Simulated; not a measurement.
# Na2S4As2, PBEsol with spin-orbit coupling: a self-consistent calculation at fixed positions

Program: an electronic-structure code (development build), plane waves with its own PAW datasets. The cell is a known structure type with other elements put in, at an estimated volume. It was generated, and needn't be a real material.

## Input

Lengths are in Å, energies in eV and positions fractional. Keys for the starting density, mixing and convergence are left out.

```yaml
crystal:
  lattice:
    - [5.724321, 0.0, 0.0]
    - [-0.006993, 5.721374, 0.0]
    - [-2.671887, -2.677299, 5.544056]
  atoms:
    - { symbol: Na, position: [0.3684, 0.6338, 0.7495] }
    - { symbol: Na, position: [0.6316, 0.3662, 0.2505] }
    - { symbol: S, position: [0.3091, 0.1319, 0.7399] }
    - { symbol: S, position: [0.6909, 0.8681, 0.2601] }
    - { symbol: As, position: [0.10271, 0.89721, 0.25] }
    - { symbol: As, position: [0.89729, 0.10279, 0.75] }
    - { symbol: S, position: [0.1319, 0.3093, 0.2406] }
    - { symbol: S, position: [0.8681, 0.6907, 0.7594] }
kpoints:
  mp_grid: { grid: [4, 4, 3], shift: [0.5, 0.0, 0.0] }
magnetization:
  noncollinear: true
  spin_orbit: true
scf:
  occupations: { method: fermi_dirac }
hamiltonian:
  pseudopotentials: { kind: paw_fr }
  xc: pbesol
basis:
  ecutwfc: 420
```

## Result

- Free energy: -16122.0539 eV per cell, -2015.2567 eV per atom (its zero depends on the PAW datasets)
- Energy extrapolated to zero smearing: -16122.0532 eV per cell
- Valence electrons: 72
- k-points at the start of the run: 24
- Spin: spinor wavefunctions, with every site's spin moment under 0.01 μB

Electrons near each atom are the smooth valence density's integral over a sphere (radii in Å: Na 1.40, S 1.32, As 1.40). The spheres may overlap, only waves up to 11 Å⁻¹ are summed, and the values aren't ionic charges.

| Atom | Electrons |
|---|---|
| Na 1 | 8.29 |
| Na 2 | 8.29 |
| S 3 | 5.21 |
| S 4 | 5.21 |
| As 5 | 13.73 |
| As 6 | 13.73 |
| S 7 | 5.22 |
| S 8 | 5.22 |

Long-wave Fourier components of the smooth valence density, as the integral over the cell of the density times exp(-iG·r), in electrons:

| h k l | d, Å | Re | Im |
|---|---|---|---|
| 0 0 1 | 5.544 | -0.09 | 0.00 |
| 1 0 0 | 5.155 | 12.5 | 0.00 |
| 0 1 0 | 5.152 | 12.6 | 0.00 |
| 1 0 -1 | 5.016 | 2.41 | 0.00 |
| 0 1 -1 | 5.015 | -2.22 | 0.00 |
| 1 -1 0 | 4.049 | 11.8 | 0.00 |
| 1 1 -1 | 4.040 | -0.24 | 0.00 |
| 1 1 0 | 3.341 | 23.5 | 0.00 |
| 1 -1 1 | 3.271 | -23.1 | 0.00 |
| 1 -1 -1 | 3.269 | 23.1 | 0.00 |
| 1 1 -2 | 3.194 | -23.0 | 0.00 |
| 1 0 1 | 3.153 | -0.80 | 0.00 |
| 0 1 1 | 3.152 | 0.73 | 0.00 |
| 0 1 -2 | 3.058 | -7.70 | 0.00 |

This state isn't known to be the ground state.
